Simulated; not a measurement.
# O12Fe4Sb2Bi2, PBE +U: a self-consistent calculation at fixed positions

Program: an electronic-structure code (development build), plane waves with its own PAW datasets. The cell is a known structure type with other elements put in, at an estimated volume. It was generated, and needn't be a real material.

## Input

Lengths are in Å, energies in eV and positions fractional. Keys for the starting density, mixing and convergence are left out.

```yaml
crystal:
  lattice:
    - [10.68571872, 0.0, 0.0]
    - [2.65704366, 4.63532654, 0.0]
    - [2.65704366, 1.53955544, 4.37218906]
  atoms:
    - { symbol: O, position: [0.11595, 0.2984, 0.7271] }
    - { symbol: O, position: [0.61595, 0.2984, 0.7271] }
    - { symbol: O, position: [0.36355, 0.2319, 0.2984] }
    - { symbol: O, position: [0.86355, 0.2319, 0.2984] }
    - { symbol: O, position: [0.1492, 0.7271, 0.2319] }
    - { symbol: O, position: [0.6492, 0.7271, 0.2319] }
    - { symbol: O, position: [0.38405, 0.7016, 0.2729] }
    - { symbol: O, position: [0.88405, 0.7016, 0.2729] }
    - { symbol: O, position: [0.13645, 0.7681, 0.7016] }
    - { symbol: O, position: [0.63645, 0.7681, 0.7016] }
    - { symbol: O, position: [0.3508, 0.2729, 0.7681] }
    - { symbol: O, position: [0.8508, 0.2729, 0.7681] }
    - { symbol: Fe, position: [0.1283, 0.2566, 0.2566], spin: 4.0 }
    - { symbol: Fe, position: [0.6283, 0.2566, 0.2566], spin: 4.0 }
    - { symbol: Fe, position: [0.3717, 0.7434, 0.7434], spin: 4.0 }
    - { symbol: Fe, position: [0.8717, 0.7434, 0.7434], spin: -4.0 }
    - { symbol: Sb, position: [0.25, 0.5, 0.5] }
    - { symbol: Sb, position: [0.75, 0.5, 0.5] }
    - { symbol: Bi, position: [0.0, 0.0, 0.0] }
    - { symbol: Bi, position: [0.5, 0.0, 0.0] }
kpoints:
  mp_grid: { grid: [2, 4, 4], shift: [0.5, 0.0, 0.0] }
magnetization:
  spin_polarized: true
scf:
  occupations: { method: fermi_dirac, width: 0.0261 }
hamiltonian:
  pseudopotentials: { kind: paw }
  xc: pbe
  hubbard:
    projectors: all-electron-ortho-atomic
    sites: [{ species: Fe, l: d, u_eff: 5.53 }]
basis:
  ecutwfc: 420
```

## Result

- Free energy: -62456.5572 eV per cell, -3122.8279 eV per atom (its zero depends on the PAW datasets)
- Energy extrapolated to zero smearing: -62456.5555 eV per cell
- Valence electrons: 196
- k-points at the start of the run: 16
- Spin: collinear
- Total spin moment of the cell: about 7.0 μB

Electrons near each atom are the smooth valence density's integral over a sphere (radii in Å: O 0.95, Fe 1.40, Sb 1.40, Bi 1.40). The spheres may overlap, only waves up to 11 Å⁻¹ are summed, and the values aren't ionic charges. The spin moments are the program's own, from other spheres that don't overlap.

| Atom | Electrons | Spin moment, μB |
|---|---|---|
| O 1 | 5.93 | 0.01 |
| O 2 | 5.93 | 0.01 |
| O 3 | 5.93 | 0.03 |
| O 4 | 5.93 | 0.02 |
| O 5 | 5.93 | 0.01 |
| O 6 | 5.93 | 0.01 |
| O 7 | 5.93 | 0.01 |
| O 8 | 5.93 | 0.00 |
| O 9 | 5.93 | 0.01 |
| O 10 | 5.93 | 0.00 |
| O 11 | 5.93 | 0.01 |
| O 12 | 5.93 | 0.00 |
| Fe 13 | 14.81 | 3.23 |
| Fe 14 | 14.81 | 3.23 |
| Fe 15 | 15.06 | 2.76 |
| Fe 16 | 15.06 | -2.75 |
| Sb 17 | 16.20 | 0.00 |
| Sb 18 | 16.20 | 0.00 |
| Bi 19 | 13.61 | 0.00 |
| Bi 20 | 13.61 | 0.00 |

Long-wave Fourier components of the smooth valence density, as its integral over the cell times exp(-iG·r), in electrons:

| h k l | d, Å | Re | Im |
|---|---|---|---|
| 2 0 0 | 4.372 | -10.4 | 0.35 |
| 0 0 1 | 4.372 | -10.3 | 0.39 |
| 0 1 0 | 4.372 | -10.4 | 0.41 |
| 2 1 1 | 4.356 | 2.56 | -0.37 |
| 0 1 1 | 3.783 | 8.56 | -0.02 |
| 2 0 1 | 3.783 | 8.50 | -0.02 |
| 2 1 0 | 3.783 | 8.48 | -0.01 |
| 2 0 -1 | 2.679 | 56.0 | 0.03 |
| 2 -1 0 | 2.679 | 56.0 | -0.03 |
| 0 1 -1 | 2.679 | 56.0 | -0.04 |
| 2 1 2 | 2.671 | 56.0 | 0.05 |
| 4 1 1 | 2.671 | 56.2 | 0.00 |
| 2 2 1 | 2.671 | 56.0 | 0.03 |
| 2 -1 -1 | 2.284 | -3.24 | -0.25 |

This state isn't known to be the ground state.
